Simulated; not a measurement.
# Ba2H2Cl2, r2SCAN: a self-consistent calculation at fixed positions

Program: an electronic-structure code (development build), plane waves with its own PAW datasets. The cell is strained, with displaced atoms. It was generated, and needn't be a real material.

## Input

Lengths are in Å, energies in eV and positions fractional. Keys for the starting density, mixing and convergence are left out.

```yaml
crystal:
  lattice:
    - [4.41572, -0.011115, 0.011371]
    - [-0.011115, 4.459371, -0.00372]
    - [0.018579, -0.006079, 7.240334]
  atoms:
    - { symbol: Ba, position: [0.968904, 0.460185, 0.222488] }
    - { symbol: Ba, position: [0.492126, 0.987519, 0.760209] }
    - { symbol: H, position: [0.038544, 0.999854, 0.980872] }
    - { symbol: H, position: [0.485185, 0.381626, 0.99646] }
    - { symbol: Cl, position: [0.006825, 0.455712, 0.631532] }
    - { symbol: Cl, position: [0.495034, 0.961703, 0.340772] }
kpoints:
  mp_grid: { grid: [4, 4, 3], shift: [0.5, 0.5, 0.5] }
magnetization:
  spin_polarized: false
scf:
  occupations: { method: fermi_dirac, width: 0.0332 }
  lower_state_search: "off"
hamiltonian:
  pseudopotentials: { kind: paw }
  xc: r2scan
basis:
  ecutwfc: 500
```

## Result

- Free energy: -14138.5214 eV per cell, -2356.4202 eV per atom (its zero depends on the PAW datasets)
- Energy extrapolated to zero smearing: -14138.5214 eV per cell
- Valence electrons: 36
- k-points at the start of the run: 24
- Spin: not polarised

Electrons near each atom are the smooth valence density's integral over a sphere (radii in Å: Ba 1.40, H 0.66, Cl 1.28). The spheres may overlap, only waves up to 11 Å⁻¹ are summed, and the values aren't ionic charges.

| Atom | Electrons |
|---|---|
| Ba 1 | 7.33 |
| Ba 2 | 7.34 |
| H 3 | 0.63 |
| H 4 | 0.64 |
| Cl 5 | 6.27 |
| Cl 6 | 6.26 |

Long-wave Fourier components of the smooth valence density, as its integral over the cell times exp(-iG·r), in electrons:

| h k l | d, Å | Re | Im |
|---|---|---|---|
| 0 0 1 | 7.240 | -3.62 | -0.41 |
| 0 1 0 | 4.459 | 0.49 | -1.86 |
| 1 0 0 | 4.416 | -0.13 | 0.11 |
| 0 1 -1 | 3.800 | 0.02 | -3.12 |
| 0 1 1 | 3.794 | 0.64 | 1.95 |
| 1 0 1 | 3.779 | 1.07 | -2.10 |
| 1 0 -1 | 3.761 | -1.36 | 2.14 |
| 0 0 2 | 3.620 | -9.11 | -1.08 |
| 1 -1 0 | 3.146 | -13.3 | 1.60 |
| 1 1 0 | 3.130 | -12.9 | -3.52 |
| 1 -1 1 | 2.890 | 4.59 | -1.28 |
| 1 -1 -1 | 2.880 | 4.77 | -2.25 |
| 1 1 1 | 2.876 | 3.56 | 1.30 |
| 1 1 -1 | 2.870 | 5.74 | 1.07 |

This state isn't known to be the ground state.
